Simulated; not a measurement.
# Na2Cr2S4, PBE +U: a self-consistent calculation at fixed positions

Program: an electronic-structure code (development build), plane waves with its own PAW datasets. The cell matches entry 9012108 of the Crystallography Open Database, at 0.971 times its volume per atom.

## Input

Lengths are in Å, energies in eV and positions fractional. Keys for the starting density, mixing and convergence are left out.

```yaml
crystal:
  lattice:
    - [3.52170356, 2.03326116, 12.7851278]
    - [-1.76085178, 1.01663058, 6.3925639]
    - [0.0, -2.03326116, 6.3925639]
  atoms:
    - { symbol: Na, position: [0.25, 0.5, 0.5] }
    - { symbol: Na, position: [0.75, 0.5, 0.5] }
    - { symbol: Cr, position: [0.0, 0.0, 0.0] }
    - { symbol: Cr, position: [0.5, 0.0, 0.0] }
    - { symbol: S, position: [0.13335, 0.2667, 0.2667] }
    - { symbol: S, position: [0.63335, 0.2667, 0.2667] }
    - { symbol: S, position: [0.36665, 0.7333, 0.7333] }
    - { symbol: S, position: [0.86665, 0.7333, 0.7333] }
kpoints:
  mp_grid: { grid: [3, 6, 6], shift: [0.5, 0.0, 0.0] }
magnetization:
  spin_polarized: true
scf:
  occupations: { method: fermi_dirac }
hamiltonian:
  pseudopotentials: { kind: paw }
  xc: pbe
  hubbard:
    projectors: all-electron-ortho-atomic
    sites: [{ species: Cr, l: d, u: 2.62, j: 0.62 }]
basis:
  ecutwfc: 420
```

## Result

- Free energy: -13342.1235 eV per cell, -1667.7654 eV per atom (its zero depends on the PAW datasets)
- Energy extrapolated to zero smearing: -13342.1234 eV per cell
- Valence electrons: 70
- k-points at the start of the run: 34
- Spin: collinear
- Total spin moment of the cell: about 6.0 μB

Electrons near each atom are the smooth valence density's integral over a sphere (radii in Å: Na 1.40, Cr 1.40, S 1.32). The spheres may overlap, only waves up to 11 Å⁻¹ are summed, and the values aren't ionic charges. The spin moments are the program's own, from other spheres that don't overlap.

| Atom | Electrons | Spin moment, μB |
|---|---|---|
| Na 1 | 8.35 | 0.00 |
| Na 2 | 8.35 | 0.00 |
| Cr 3 | 13.44 | 2.70 |
| Cr 4 | 13.44 | 2.70 |
| S 5 | 5.49 | -0.04 |
| S 6 | 5.49 | -0.04 |
| S 7 | 5.49 | -0.04 |
| S 8 | 5.49 | -0.04 |

Long-wave Fourier components of the smooth valence density, as its integral over the cell times exp(-iG·r), in electrons:

| h k l | d, Å | Re | Im |
|---|---|---|---|
| 2 1 1 | 6.393 | 15.0 | 0.00 |
| 4 2 2 | 3.196 | 23.4 | 0.00 |
| 0 0 1 | 3.012 | 4.28 | 0.00 |
| 0 1 0 | 3.012 | 4.28 | 0.00 |
| 2 0 0 | 3.012 | 4.28 | 0.00 |
| 2 0 1 | 2.906 | 21.5 | 0.00 |
| 2 1 0 | 2.906 | 21.5 | 0.00 |
| 0 1 1 | 2.906 | 21.5 | 0.00 |
| 2 1 2 | 2.573 | 36.3 | 0.00 |
| 2 2 1 | 2.573 | 36.3 | 0.00 |
| 4 1 1 | 2.573 | 36.3 | 0.00 |
| 4 1 2 | 2.387 | 0.61 | 0.00 |
| 4 2 1 | 2.387 | 0.61 | 0.00 |
| 2 2 2 | 2.387 | 0.61 | 0.00 |

This state isn't known to be the ground state.
